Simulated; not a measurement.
# VK3O8C, a composed functional: a self-consistent calculation at fixed positions

Program: an electronic-structure code (development build), plane waves with its own PAW datasets. The cell is strained, with displaced atoms. It was generated, and needn't be a real material.

## Input

Lengths are in Å, energies in eV and positions fractional. Keys for the starting density, mixing and convergence are left out.

```yaml
crystal:
  lattice:
    - [4.639269, 4.668191, -0.132065]
    - [4.470202, -4.504525, -0.030056]
    - [3.163217, 0.106915, -4.770576]
  atoms:
    - { symbol: V, position: [0.406557, 0.408648, 0.803066] }
    - { symbol: K, position: [0.008114, 0.034919, 0.704121] }
    - { symbol: K, position: [0.767326, 0.311494, 0.172902] }
    - { symbol: K, position: [0.306878, 0.755341, 0.170995] }
    - { symbol: O, position: [0.284198, 0.303753, 0.157234] }
    - { symbol: O, position: [0.660878, 0.661824, 0.72906] }
    - { symbol: O, position: [0.656607, 0.650336, 0.359915] }
    - { symbol: O, position: [0.929259, 0.932146, 0.275642] }
    - { symbol: O, position: [0.438131, 0.16914, 0.71227] }
    - { symbol: O, position: [0.162323, 0.434948, 0.699187] }
    - { symbol: O, position: [0.65387, 0.229396, 0.751405] }
    - { symbol: O, position: [0.229031, 0.637576, 0.712352] }
    - { symbol: C, position: [0.754313, 0.753818, 0.441668] }
kpoints:
  mp_grid: { grid: [3, 3, 4], shift: [0.0, 0.0, 0.0] }
magnetization:
  spin_polarized: false
scf:
  occupations: { method: methfessel_paxton, width: 0.0427 }
  lower_state_search: "off"
hamiltonian:
  pseudopotentials: { kind: paw }
  xc: { exchange: { pbe: 0.48, slater: 0.52 }, correlation: lda }
basis:
  ecutwfc: 420
```

## Result

- Free energy: -12244.6278 eV per cell, -941.8944 eV per atom (its zero depends on the PAW datasets)
- Energy extrapolated to zero smearing: -12244.6278 eV per cell
- Valence electrons: 92
- k-points at the start of the run: 19
- Spin: not polarised

Electrons near each atom are the smooth valence density's integral over a sphere (radii in Å: V 1.40, K 1.40, O 0.95, C 1.06). The spheres may overlap, only waves up to 11 Å⁻¹ are summed, and the values aren't ionic charges.

| Atom | Electrons |
|---|---|
| V 1 | 14.19 |
| K 2 | 7.84 |
| K 3 | 7.85 |
| K 4 | 7.86 |
| O 5 | 5.65 |
| O 6 | 5.85 |
| O 7 | 6.02 |
| O 8 | 5.87 |
| O 9 | 5.62 |
| O 10 | 5.78 |
| O 11 | 5.53 |
| O 12 | 5.77 |
| C 13 | 5.77 |

Long-wave Fourier components of the smooth valence density, as its integral over the cell times exp(-iG·r), in electrons:

| h k l | d, Å | Re | Im |
|---|---|---|---|
| 1 0 0 | 5.858 | -10.4 | -4.29 |
| 0 1 0 | 5.754 | -12.8 | -5.87 |
| 1 0 1 | 4.931 | 6.35 | -17.3 |
| 0 1 1 | 4.760 | 9.27 | -18.0 |
| 0 0 1 | 4.713 | -0.92 | 15.2 |
| 1 -1 0 | 4.583 | 17.9 | 2.59 |
| 1 1 1 | 4.387 | -10.4 | 1.91 |
| 1 1 0 | 3.751 | 12.0 | 12.0 |
| 1 -1 1 | 3.321 | -6.89 | 4.56 |
| 1 -1 -1 | 3.252 | -5.56 | -5.70 |
| 2 0 1 | 3.236 | 6.16 | 22.0 |
| 0 2 1 | 3.106 | 6.91 | 21.1 |
| 0 1 -1 | 3.067 | -12.8 | -0.31 |
| 1 0 -1 | 3.054 | -12.3 | 1.71 |

This state isn't known to be the ground state.
